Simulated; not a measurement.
# SnMg2Li3NBi2, r2SCAN: a self-consistent calculation at fixed positions

Program: an electronic-structure code (development build), plane waves with its own PAW datasets. The cell is a stack of two films. It was generated, and needn't be a real material.

## Input

Lengths are in Å, energies in eV and positions fractional. Keys for the starting density, mixing and convergence are left out.

```yaml
crystal:
  lattice:
    - [4.738086, -0.019159, -0.05991]
    - [-0.028677, 6.925313, 0.014883]
    - [-0.088742, 0.014729, 6.702683]
  atoms:
    - { symbol: Sn, position: [0.758895, 0.53, 0.139386] }
    - { symbol: Mg, position: [0.226591, 0.697926, 0.173898] }
    - { symbol: Mg, position: [0.2824, 0.217019, 0.242868] }
    - { symbol: Li, position: [0.069871, 0.565986, 0.847155] }
    - { symbol: Li, position: [0.921425, 0.347254, 0.484399] }
    - { symbol: Li, position: [0.451065, 0.443051, 0.709026] }
    - { symbol: "N", position: [0.526535, 0.90448, 0.737328] }
    - { symbol: Bi, position: [0.021659, 0.187909, 0.88819] }
    - { symbol: Bi, position: [0.00293, 0.662052, 0.460285] }
kpoints:
  mp_grid: { grid: [4, 3, 3], shift: [0.5, 0.0, 0.5] }
magnetization:
  spin_polarized: false
scf:
  occupations: { method: fermi_dirac }
  lower_state_search: "off"
hamiltonian:
  pseudopotentials: { kind: paw }
  xc: r2scan
basis:
  ecutwfc: 500
```

## Result

- Free energy: -35704.1520 eV per cell, -3967.1280 eV per atom (its zero depends on the PAW datasets)
- Energy extrapolated to zero smearing: -35704.0611 eV per cell
- Valence electrons: 78
- k-points at the start of the run: 18
- Spin: not polarised

Electrons near each atom are the smooth valence density's integral over a sphere (radii in Å: Sn 1.40, Mg 1.40, Li 1.40, N 1.02, Bi 1.40). The spheres may overlap, only waves up to 11 Å⁻¹ are summed, and the values aren't ionic charges.

| Atom | Electrons |
|---|---|
| Sn 1 | 12.55 |
| Mg 2 | 9.43 |
| Mg 3 | 8.81 |
| Li 4 | 3.00 |
| Li 5 | 3.15 |
| Li 6 | 2.48 |
| N 7 | 4.17 |
| Bi 8 | 12.85 |
| Bi 9 | 13.25 |

Long-wave Fourier components of the smooth valence density, as its integral over the cell times exp(-iG·r), in electrons:

| h k l | d, Å | Re | Im |
|---|---|---|---|
| 0 1 0 | 6.925 | -17.6 | 1.85 |
| 0 0 1 | 6.701 | 7.67 | -12.2 |
| 0 1 1 | 4.826 | 8.38 | 2.89 |
| 0 1 -1 | 4.806 | -5.68 | -23.9 |
| 1 0 0 | 4.737 | 20.4 | -7.02 |
| 1 -1 0 | 3.925 | -4.48 | -7.52 |
| 1 0 -1 | 3.916 | 4.03 | 0.74 |
| 1 1 0 | 3.895 | -9.75 | -7.88 |
| 1 0 1 | 3.822 | -6.57 | -0.25 |
| 0 2 0 | 3.462 | -11.2 | -20.3 |
| 1 -1 -1 | 3.422 | 24.4 | 6.38 |
| 1 1 -1 | 3.396 | 3.90 | -18.2 |
| 1 -1 1 | 3.352 | -11.5 | 7.42 |
| 0 0 2 | 3.350 | -7.81 | -1.91 |

This state isn't known to be the ground state.
